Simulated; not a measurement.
# Ga3NSbRu2O4, a composed functional +U: a self-consistent calculation at fixed positions

Program: an electronic-structure code (development build), plane waves with its own PAW datasets. The cell is a stack of two films. It was generated, and needn't be a real material.

## Input

Lengths are in Å, energies in eV and positions fractional. Keys for the starting density, mixing and convergence are left out.

```yaml
crystal:
  lattice:
    - [4.496259, -0.076286, -0.014608]
    - [-0.076286, 4.515082, -0.029334]
    - [-0.027395, -0.055011, 8.149291]
  atoms:
    - { symbol: Ga, position: [0.794284, 0.638569, 0.399256], spin: 0.0 }
    - { symbol: Ga, position: [0.80092, 0.144808, 0.131226], spin: 0.0 }
    - { symbol: Ga, position: [0.286959, 0.151142, 0.399654], spin: 0.0 }
    - { symbol: "N", position: [0.80025, 0.141612, 0.402371], spin: 0.0 }
    - { symbol: Sb, position: [0.296756, 0.64414, 0.130624], spin: 0.0 }
    - { symbol: Ru, position: [0.500585, 0.442628, 0.653888], spin: 2.0 }
    - { symbol: Ru, position: [0.000489, 0.945306, 0.8439], spin: -2.0 }
    - { symbol: O, position: [0.180671, 0.740551, 0.660284], spin: 0.0 }
    - { symbol: O, position: [0.690807, 0.641136, 0.84353], spin: 0.0 }
    - { symbol: O, position: [0.803653, 0.134169, 0.653957], spin: 0.0 }
    - { symbol: O, position: [0.314188, 0.251171, 0.838084], spin: 0.0 }
kpoints:
  mp_grid: { grid: [4, 4, 3], shift: [0.5, 0.0, 0.0] }
magnetization:
  spin_polarized: true
scf:
  occupations: { method: methfessel_paxton, width: 0.0171 }
hamiltonian:
  pseudopotentials: { kind: paw }
  xc: { exchange: { rpw86: 0.21, rpbe: 0.79 }, correlation: lda }
  hubbard:
    projectors: all-electron-ortho-atomic
    sites: [{ species: Ru, l: d, u_eff: 2.56 }]
basis:
  ecutwfc: 420
```

## Result

- Free energy: -32619.7011 eV per cell, -2965.4274 eV per atom (its zero depends on the PAW datasets)
- Energy extrapolated to zero smearing: -32619.7011 eV per cell
- Valence electrons: 115
- k-points at the start of the run: 24
- Spin: collinear
- Total spin moment of the cell: about 0.2 μB

Electrons near each atom are the smooth valence density's integral over a sphere (radii in Å: Ga 1.40, N 1.02, Sb 1.40, Ru 1.40, O 0.95). The spheres may overlap, only waves up to 11 Å⁻¹ are summed, and the values aren't ionic charges. The spin moments are the program's own, from other spheres that don't overlap.

| Atom | Electrons | Spin moment, μB |
|---|---|---|
| Ga 1 | 11.91 | 0.00 |
| Ga 2 | 11.89 | 0.00 |
| Ga 3 | 11.91 | 0.02 |
| N 4 | 4.68 | 0.04 |
| Sb 5 | 13.06 | 0.01 |
| Ru 6 | 15.50 | 1.00 |
| Ru 7 | 15.49 | -0.96 |
| O 8 | 5.65 | 0.01 |
| O 9 | 5.67 | -0.01 |
| O 10 | 5.63 | -0.02 |
| O 11 | 5.67 | -0.01 |

Long-wave Fourier components of the smooth valence density, as its integral over the cell times exp(-iG·r), in electrons:

| h k l | d, Å | Re | Im |
|---|---|---|---|
| 0 0 1 | 8.149 | -6.18 | 7.75 |
| 0 1 0 | 4.513 | 1.36 | -3.31 |
| 1 0 0 | 4.494 | 1.80 | 3.38 |
| 0 0 2 | 4.074 | -10.9 | 2.13 |
| 0 1 -1 | 3.970 | 8.80 | 7.55 |
| 1 0 -1 | 3.947 | 5.86 | -2.47 |
| 0 1 1 | 3.926 | 5.11 | 5.74 |
| 1 0 1 | 3.924 | 9.35 | -4.53 |
| 1 -1 0 | 3.240 | 20.0 | -4.27 |
| 1 1 0 | 3.132 | 23.9 | 8.88 |
| 0 1 -2 | 3.045 | 2.07 | -14.2 |
| 1 0 -2 | 3.029 | 3.05 | -11.3 |
| 1 -1 1 | 3.015 | 3.84 | 35.0 |
| 1 0 2 | 3.008 | -2.51 | 14.1 |

This state isn't known to be the ground state.
